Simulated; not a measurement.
# As, PBE: a self-consistent calculation at fixed positions

Program: an electronic-structure code (development build), plane waves with its own PAW datasets. The system is an isolated atom, molecule or cluster in a periodic box.

## Input

Lengths are in Å, energies in eV and positions fractional. Keys for the starting density, mixing and convergence are left out.

```yaml
crystal:
  lattice:
    - [7.532864, 0.0, 0.0]
    - [0.0, 7.82192, 0.0]
    - [0.0, 0.0, 6.816357]
  atoms:
    - { symbol: As, position: [0.541936, 0.920103, 0.930772] }
kpoints:
  mp_grid: { grid: [1, 1, 1], shift: [0.0, 0.0, 0.0] }
magnetization:
  spin_polarized: false
scf:
  occupations: { method: fermi_dirac }
  lower_state_search: "off"
hamiltonian:
  pseudopotentials: { kind: paw }
  xc: pbe
basis:
  ecutwfc: 420
```

## Result

- Free energy: -4851.8354 eV per cell, -4851.8354 eV per atom (its zero depends on the PAW datasets)
- Energy extrapolated to zero smearing: -4851.6276 eV per cell
- Valence electrons: 15
- k-points at the start of the run: 1
- Spin: not polarised

Electrons near each atom are the smooth valence density's integral over a sphere (radii in Å: As 1.40). The spheres may overlap, only waves up to 11 Å⁻¹ are summed, and the values aren't ionic charges.

| Atom | Electrons |
|---|---|
| As 1 | 13.44 |

Long-wave Fourier components of the smooth valence density, as its integral over the cell times exp(-iG·r), in electrons:

| h k l | d, Å | Re | Im |
|---|---|---|---|
| 0 1 0 | 7.822 | 12.2 | 6.69 |
| 1 0 0 | 7.533 | -13.4 | 3.60 |
| 0 0 1 | 6.816 | 12.3 | 5.73 |
| 1 1 0 | 5.426 | -12.5 | -3.05 |
| 1 -1 0 | 5.426 | -9.30 | 8.94 |
| 0 1 1 | 5.139 | 7.53 | 10.3 |
| 0 1 -1 | 5.139 | 12.7 | 0.85 |
| 1 0 1 | 5.054 | -12.5 | -2.16 |
| 1 0 -1 | 5.054 | -9.70 | 8.14 |
| 1 1 1 | 4.245 | -9.30 | -7.42 |
| 1 1 -1 | 4.245 | -11.7 | 2.32 |
| 1 -1 1 | 4.245 | -11.3 | 3.86 |
| 1 -1 -1 | 4.245 | -4.31 | 11.1 |
| 0 2 0 | 3.911 | 6.16 | 9.68 |

This state isn't known to be the ground state.
